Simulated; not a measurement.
# FeI2, r2SCAN: a self-consistent calculation at fixed positions

Program: an electronic-structure code (development build), plane waves with its own PAW datasets. The cell is a slab in vacuum. It was generated, and needn't be a real material.

## Input

Lengths are in Å, energies in eV and positions fractional. Keys for the starting density, mixing and convergence are left out.

```yaml
crystal:
  lattice:
    - [7.027852, 0.0, 0.0]
    - [0.047236, 6.70264, 0.0]
    - [0.0, 0.0, 17.51627356]
  atoms:
    - { symbol: Fe, position: [0.281125, 0.015428, 0.50922501], spin: 4.0 }
    - { symbol: I, position: [0.591461, 0.25681, 0.48526303] }
    - { symbol: I, position: [0.882635, 0.713154, 0.51473697] }
kpoints:
  mp_grid: { grid: [3, 3, 1], shift: [0.5, 0.0, 0.0] }
magnetization:
  spin_polarized: true
scf:
  occupations: { method: fermi_dirac }
hamiltonian:
  pseudopotentials: { kind: paw }
  xc: r2scan
efield:
  axis: 3
  dipole_correction: true
  amplitude: 0.187
basis:
  ecutwfc: 500
```

## Result

- Free energy: -19539.3493 eV per cell, -6513.1164 eV per atom (its zero depends on the PAW datasets)
- Energy extrapolated to zero smearing: -19539.3233 eV per cell
- Valence electrons: 50
- k-points at the start of the run: 5
- Spin: collinear
- Total spin moment of the cell: about 3.9 μB

Electrons near each atom are the smooth valence density's integral over a sphere (radii in Å: Fe 1.40, I 1.40). The spheres may overlap, only waves up to 11 Å⁻¹ are summed, and the values aren't ionic charges. The spin moments are the program's own, from other spheres that don't overlap.

| Atom | Electrons | Spin moment, μB |
|---|---|---|
| Fe 1 | 14.56 | 3.61 |
| I 2 | 15.01 | 0.05 |
| I 3 | 14.98 | -0.03 |

Long-wave Fourier components of the smooth valence density, as its integral over the cell times exp(-iG·r), in electrons:

| h k l | d, Å | Re | Im |
|---|---|---|---|
| 0 0 1 | 17.516 | -49.0 | 0.86 |
| 0 0 2 | 8.758 | 46.1 | -1.67 |
| 1 0 0 | 7.028 | -4.29 | 4.48 |
| 0 1 0 | 6.703 | 10.2 | -1.71 |
| 1 0 1 | 6.522 | 4.83 | -2.17 |
| 1 0 -1 | 6.522 | 3.63 | -6.29 |
| 0 1 1 | 6.260 | -12.8 | 2.23 |
| 0 1 -1 | 6.260 | -7.47 | 1.15 |
| 0 0 3 | 5.839 | -41.9 | 2.39 |
| 1 0 2 | 5.481 | -5.25 | -0.34 |
| 1 0 -2 | 5.481 | -2.87 | 7.41 |
| 0 1 2 | 5.323 | 14.9 | -2.71 |
| 0 1 -2 | 5.323 | 4.91 | -0.58 |
| 1 1 0 | 4.867 | -7.40 | 6.39 |

This state isn't known to be the ground state.
